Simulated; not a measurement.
# LuAl, r2SCAN with spin-orbit coupling: a self-consistent calculation at fixed positions

Program: an electronic-structure code (development build), plane waves with its own PAW datasets. The cell is a known structure type with other elements put in, then strained and with its atoms displaced. It was generated, and needn't be a real material.

## Input

Lengths are in Å, energies in eV and positions fractional. Keys for the starting density, mixing and convergence are left out.

```yaml
crystal:
  lattice:
    - [3.65034, -0.001082, -0.011666]
    - [-0.001082, 3.704236, 0.012224]
    - [-0.011666, 0.012224, 3.63726]
  atoms:
    - { symbol: Lu, position: [0.921503, 0.036205, 0.081094] }
    - { symbol: Al, position: [0.580418, 0.48056, 0.475483] }
kpoints:
  mp_grid: { grid: [5, 5, 5], shift: [0.0, 0.0, 0.0] }
magnetization:
  noncollinear: true
  spin_orbit: true
scf:
  occupations: { method: fermi_dirac }
hamiltonian:
  pseudopotentials: { kind: paw_fr }
  xc: r2scan
basis:
  ecutwfc: 500
```

## Result

- Free energy: -15258.8088 eV per cell, -7629.4044 eV per atom (its zero depends on the PAW datasets)
- Energy extrapolated to zero smearing: -15258.7935 eV per cell
- Valence electrons: 28
- k-points at the start of the run: 63
- Spin: spinor wavefunctions, with every site's spin moment under 0.01 μB

Electrons near each atom are the smooth valence density's integral over a sphere (radii in Å: Lu 1.40, Al 1.40). The spheres may overlap, only waves up to 11 Å⁻¹ are summed, and the values aren't ionic charges.

| Atom | Electrons |
|---|---|
| Lu 1 | 22.91 |
| Al 2 | 2.08 |

Long-wave Fourier components of the smooth valence density, as its integral over the cell times exp(-iG·r), in electrons:

| h k l | d, Å | Re | Im |
|---|---|---|---|
| 0 1 0 | 3.704 | 17.6 | -4.49 |
| 1 0 0 | 3.650 | 15.8 | 9.60 |
| 0 0 1 | 3.637 | 15.5 | -9.48 |
| 0 1 1 | 2.604 | 11.7 | -10.4 |
| 1 -1 0 | 2.601 | 11.8 | 10.2 |
| 1 1 0 | 2.599 | 15.2 | 4.03 |
| 0 1 -1 | 2.587 | 15.1 | 4.31 |
| 1 0 -1 | 2.585 | 8.45 | 13.0 |
| 1 0 1 | 2.568 | 15.7 | -0.31 |
| 1 -1 -1 | 2.125 | 4.74 | 12.5 |
| 1 1 1 | 2.115 | 13.1 | -3.25 |
| 1 1 -1 | 2.115 | 9.71 | 9.25 |
| 1 -1 1 | 2.106 | 13.1 | 2.70 |
| 0 2 0 | 1.852 | 10.3 | -5.14 |

This state isn't known to be the ground state.
